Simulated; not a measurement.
# C2B4K4, a composed functional: a self-consistent calculation at fixed positions

Program: an electronic-structure code (development build), plane waves with its own PAW datasets. The cell is a known structure type with other elements put in, then strained and with its atoms displaced. It was generated, and needn't be a real material.

## Input

Lengths are in Å, energies in eV and positions fractional. Keys for the starting density, mixing and convergence are left out.

```yaml
crystal:
  lattice:
    - [5.387264, 0.103092, 0.040174]
    - [0.103092, 5.386201, 0.171472]
    - [0.068969, 0.294377, 8.879453]
  atoms:
    - { symbol: C, position: [0.021811, 0.497163, 0.221717] }
    - { symbol: C, position: [0.497944, 0.004361, 0.787067] }
    - { symbol: B, position: [0.266042, 0.5078, 0.047401] }
    - { symbol: B, position: [0.503825, 0.758052, 0.958054] }
    - { symbol: B, position: [0.751689, 0.504988, 0.0467] }
    - { symbol: B, position: [0.488907, 0.271114, 0.943556] }
    - { symbol: K, position: [0.985651, 0.013503, 0.488709] }
    - { symbol: K, position: [0.497391, 0.481109, 0.502098] }
    - { symbol: K, position: [0.517349, 0.995908, 0.2214] }
    - { symbol: K, position: [0.007194, 0.48428, 0.784356] }
kpoints:
  mp_grid: { grid: [4, 4, 2], shift: [0.5, 0.0, 0.5] }
magnetization:
  spin_polarized: false
scf:
  occupations: { method: fermi_dirac }
  lower_state_search: "off"
hamiltonian:
  pseudopotentials: { kind: paw }
  xc: { exchange: { rpbe: 0.3, b88: 0.7 }, correlation: lyp }
basis:
  ecutwfc: 420
```

## Result

- Free energy: -7290.8836 eV per cell, -729.0884 eV per atom (its zero depends on the PAW datasets)
- Energy extrapolated to zero smearing: -7290.8204 eV per cell
- Valence electrons: 56
- k-points at the start of the run: 16
- Spin: not polarised

Electrons near each atom are the smooth valence density's integral over a sphere (radii in Å: C 1.06, B 1.15, K 1.40). The spheres may overlap, only waves up to 11 Å⁻¹ are summed, and the values aren't ionic charges.

| Atom | Electrons |
|---|---|
| C 1 | 3.20 |
| C 2 | 3.24 |
| B 3 | 2.42 |
| B 4 | 2.44 |
| B 5 | 2.31 |
| B 6 | 2.35 |
| K 7 | 7.83 |
| K 8 | 7.82 |
| K 9 | 7.87 |
| K 10 | 7.88 |

Long-wave Fourier components of the smooth valence density, as its integral over the cell times exp(-iG·r), in electrons:

| h k l | d, Å | Re | Im |
|---|---|---|---|
| 0 0 1 | 8.865 | -0.80 | -0.51 |
| 1 0 0 | 5.384 | -4.84 | 0.36 |
| 0 1 0 | 5.375 | -4.76 | -1.94 |
| 0 1 1 | 4.733 | -3.31 | -4.53 |
| 1 0 1 | 4.629 | -3.45 | 4.20 |
| 1 0 -1 | 4.575 | -4.78 | -5.30 |
| 0 1 -1 | 4.470 | -5.24 | 7.26 |
| 0 0 2 | 4.433 | 1.70 | 1.61 |
| 1 1 0 | 3.877 | -5.82 | 1.42 |
| 1 -1 0 | 3.734 | -5.32 | 2.43 |
| 1 1 1 | 3.628 | -13.7 | -1.15 |
| 0 1 2 | 3.533 | -2.28 | -0.21 |
| 1 -1 -1 | 3.486 | -14.6 | 0.25 |
| 1 1 -1 | 3.481 | -15.1 | -0.43 |

This state isn't known to be the ground state.
